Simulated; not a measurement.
# CuHo, PBE +U with spin-orbit coupling: a self-consistent calculation at fixed positions

Program: an electronic-structure code (development build), plane waves with its own PAW datasets. The cell is a known structure type with other elements put in, at an estimated volume. It was generated, and needn't be a real material.

## Input

Lengths are in Å, energies in eV and positions fractional. Keys for the starting density, mixing and convergence are left out.

```yaml
crystal:
  lattice:
    - [3.442443, 0.0, 0.0]
    - [0.0, 3.442443, 0.0]
    - [0.0, 0.0, 3.48327]
  atoms:
    - { symbol: Cu, position: [0.0, 0.0, 0.0] }
    - { symbol: Ho, position: [0.5, 0.5, 0.5] }
kpoints:
  mp_grid: { grid: [5, 5, 5], shift: [0.0, 0.0, 0.0] }
magnetization:
  noncollinear: true
  spin_orbit: true
scf:
  occupations: { method: fermi_dirac }
hamiltonian:
  pseudopotentials: { kind: paw_fr }
  xc: pbe
  hubbard:
    projectors: all-electron-ortho-atomic
    sites: [{ species: Ho, l: f, u: 2.69, j: 0.31 }]
basis:
  ecutwfc: 420
```

## Result

- Free energy: -17955.9248 eV per cell, -8977.9624 eV per atom (its zero depends on the PAW datasets)
- Energy extrapolated to zero smearing: -17955.8595 eV per cell
- Valence electrons: 40
- k-points at the start of the run: 63 (the crystal's symmetry wasn't imposed)
- Spin: spinor wavefunctions, with every site's spin moment under 0.01 μB

Electrons near each atom are the smooth valence density's integral over a sphere (radii in Å: Cu 1.40, Ho 1.40). The spheres may overlap, only waves up to 11 Å⁻¹ are summed, and the values aren't ionic charges.

| Atom | Electrons |
|---|---|
| Cu 1 | 18.46 |
| Ho 2 | 18.88 |

Eigenvalues of the Hubbard occupation matrices (spin and orbital together):

- Ho 2 4f: 0.02 0.02 0.23 0.23 0.99 0.99 1.00 1.00 1.00 1.00 1.00 1.00 1.00 1.00

Long-wave Fourier components of the smooth valence density, as the integral over the cell of the density times exp(-iG·r), in electrons:

| h k l | d, Å | Re | Im |
|---|---|---|---|
| 0 0 1 | 3.483 | 0.69 | 0.00 |
| 0 1 0 | 3.442 | 0.73 | 0.00 |
| 1 0 0 | 3.442 | 0.73 | 0.00 |
| 0 1 1 | 2.449 | 24.6 | 0.00 |
| 0 1 -1 | 2.449 | 24.6 | 0.00 |
| 1 0 1 | 2.449 | 24.6 | 0.00 |
| 1 0 -1 | 2.449 | 24.6 | 0.00 |
| 1 1 0 | 2.434 | 24.5 | 0.00 |
| 1 -1 0 | 2.434 | 24.5 | 0.00 |
| 1 1 1 | 1.995 | 1.85 | 0.00 |
| 1 1 -1 | 1.995 | 1.85 | 0.00 |
| 1 -1 1 | 1.995 | 1.85 | 0.00 |
| 1 -1 -1 | 1.995 | 1.85 | 0.00 |
| 0 0 2 | 1.742 | 17.8 | 0.00 |

A later search on this cell and these settings reached a state 1349 meV per atom lower, so the state above isn't the ground state. An open f shell has many self-consistent states, and a run often ends in a higher one.
